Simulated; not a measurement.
# Li2B2O8, r2SCAN: a self-consistent calculation at fixed positions

Program: an electronic-structure code (development build), plane waves with its own PAW datasets. The cell is a known structure type with other elements put in, at an estimated volume. It was generated, and needn't be a real material.

## Input

Lengths are in Å, energies in eV and positions fractional. Keys for the starting density, mixing and convergence are left out.

```yaml
crystal:
  lattice:
    - [2.62643, 3.999904, 0.0]
    - [2.62643, -3.999904, 0.0]
    - [0.0, 0.0, -6.057924]
  atoms:
    - { symbol: Li, position: [0.0, 0.0, 0.0] }
    - { symbol: Li, position: [0.0, 0.0, 0.5] }
    - { symbol: B, position: [0.3601, 0.6399, 0.75] }
    - { symbol: B, position: [0.6399, 0.3601, 0.25] }
    - { symbol: O, position: [0.2496, 0.7504, 0.956] }
    - { symbol: O, position: [0.7504, 0.2496, 0.456] }
    - { symbol: O, position: [0.7504, 0.2496, 0.044] }
    - { symbol: O, position: [0.2496, 0.7504, 0.544] }
    - { symbol: O, position: [0.2281, 0.2843, 0.75] }
    - { symbol: O, position: [0.7719, 0.7157, 0.25] }
    - { symbol: O, position: [0.2843, 0.2281, 0.25] }
    - { symbol: O, position: [0.7157, 0.7719, 0.75] }
kpoints:
  mp_grid: { grid: [4, 4, 3], shift: [0.5, 0.5, 0.0] }
magnetization:
  spin_polarized: false
scf:
  occupations: { method: fermi_dirac, width: 0.0722 }
  lower_state_search: "off"
hamiltonian:
  pseudopotentials: { kind: paw }
  xc: r2scan
basis:
  ecutwfc: 500
```

## Result

- Free energy: -5256.8574 eV per cell, -438.0714 eV per atom (its zero depends on the PAW datasets)
- Energy extrapolated to zero smearing: -5256.6729 eV per cell
- Valence electrons: 60
- k-points at the start of the run: 12
- Spin: not polarised

Electrons near each atom are the smooth valence density's integral over a sphere (radii in Å: Li 1.40, B 1.15, O 0.95). The spheres may overlap, only waves up to 11 Å⁻¹ are summed, and the values aren't ionic charges.

| Atom | Electrons |
|---|---|
| Li 1 | 3.59 |
| Li 2 | 3.59 |
| B 3 | 4.16 |
| B 4 | 4.16 |
| O 5 | 5.43 |
| O 6 | 5.43 |
| O 7 | 5.43 |
| O 8 | 5.43 |
| O 9 | 5.48 |
| O 10 | 5.48 |
| O 11 | 5.48 |
| O 12 | 5.48 |

Long-wave Fourier components of the smooth valence density, as its integral over the cell times exp(-iG·r), in electrons:

| h k l | d, Å | Re | Im |
|---|---|---|---|
| 1 0 0 | 4.391 | 1.46 | 0.00 |
| 0 1 0 | 4.391 | 1.46 | 0.00 |
| 1 -1 0 | 4.000 | 2.60 | 0.00 |
| 1 0 1 | 3.555 | 7.50 | 0.00 |
| 1 0 -1 | 3.555 | -7.50 | 0.00 |
| 0 1 1 | 3.555 | -7.50 | 0.00 |
| 0 1 -1 | 3.555 | 7.50 | 0.00 |
| 1 -1 1 | 3.338 | -8.93 | 0.00 |
| 1 -1 -1 | 3.338 | 8.93 | 0.00 |
| 0 0 2 | 3.029 | -1.25 | 0.00 |
| 1 1 0 | 2.626 | 5.37 | 0.00 |
| 1 0 2 | 2.493 | 5.02 | 0.00 |
| 1 0 -2 | 2.493 | 5.02 | 0.00 |
| 0 1 2 | 2.493 | 5.02 | 0.00 |

This state isn't known to be the ground state.
